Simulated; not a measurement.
# Ru4Nb4, r2SCAN: a self-consistent calculation at fixed positions

Program: an electronic-structure code (development build), plane waves with its own PAW datasets. The cell is strained, with displaced atoms. It was generated, and needn't be a real material.

## Input

Lengths are in Å, energies in eV and positions fractional. Keys for the starting density, mixing and convergence are left out.

```yaml
crystal:
  lattice:
    - [5.904525, -0.085416, 0.121043]
    - [-0.085416, 5.814753, 0.033313]
    - [0.067559, 0.018593, 3.278962]
  atoms:
    - { symbol: Ru, position: [0.251784, 0.248874, 0.490647] }
    - { symbol: Ru, position: [0.251503, 0.755438, 0.465065] }
    - { symbol: Ru, position: [0.755481, 0.249208, 0.518009] }
    - { symbol: Ru, position: [0.739496, 0.754728, 0.50697] }
    - { symbol: Nb, position: [0.995511, 0.003802, 0.988801] }
    - { symbol: Nb, position: [0.996558, 0.487055, 0.999398] }
    - { symbol: Nb, position: [0.499461, 0.986961, 0.014705] }
    - { symbol: Nb, position: [0.495961, 0.503157, 0.981924] }
kpoints:
  mp_grid: { grid: [3, 3, 6], shift: [0.0, 0.0, 0.0] }
magnetization:
  spin_polarized: false
scf:
  occupations: { method: fermi_dirac }
  lower_state_search: "off"
hamiltonian:
  pseudopotentials: { kind: paw }
  xc: r2scan
basis:
  ecutwfc: 500
```

## Result

- Free energy: -41817.4676 eV per cell, -5227.1834 eV per atom (its zero depends on the PAW datasets)
- Energy extrapolated to zero smearing: -41817.3561 eV per cell
- Valence electrons: 116
- k-points at the start of the run: 28
- Spin: not polarised

Electrons near each atom are the smooth valence density's integral over a sphere (radii in Å: Ru 1.40, Nb 1.40). The spheres may overlap, only waves up to 11 Å⁻¹ are summed, and the values aren't ionic charges.

| Atom | Electrons |
|---|---|
| Ru 1 | 15.70 |
| Ru 2 | 15.73 |
| Ru 3 | 15.73 |
| Ru 4 | 15.73 |
| Nb 5 | 11.83 |
| Nb 6 | 11.79 |
| Nb 7 | 11.91 |
| Nb 8 | 11.83 |

Long-wave Fourier components of the smooth valence density, as its integral over the cell times exp(-iG·r), in electrons:

| h k l | d, Å | Re | Im |
|---|---|---|---|
| 1 0 0 | 5.899 | -0.73 | 0.19 |
| 0 1 0 | 5.813 | 1.05 | -0.05 |
| 1 -1 0 | 4.203 | -0.02 | 3.31 |
| 1 1 0 | 4.080 | 0.07 | -2.90 |
| 0 0 1 | 3.277 | -11.7 | -0.55 |
| 2 0 0 | 2.949 | -11.4 | 0.86 |
| 1 0 1 | 2.916 | -3.57 | 0.38 |
| 0 2 0 | 2.906 | -11.6 | 2.58 |
| 0 1 1 | 2.869 | 1.49 | -0.81 |
| 0 1 -1 | 2.840 | -2.85 | 1.08 |
| 1 0 -1 | 2.816 | 4.50 | -0.38 |
| 2 -1 0 | 2.662 | -2.43 | -0.24 |
| 1 -2 0 | 2.638 | 0.40 | 0.24 |
| 1 -1 1 | 2.610 | -0.36 | 2.93 |

This state isn't known to be the ground state.
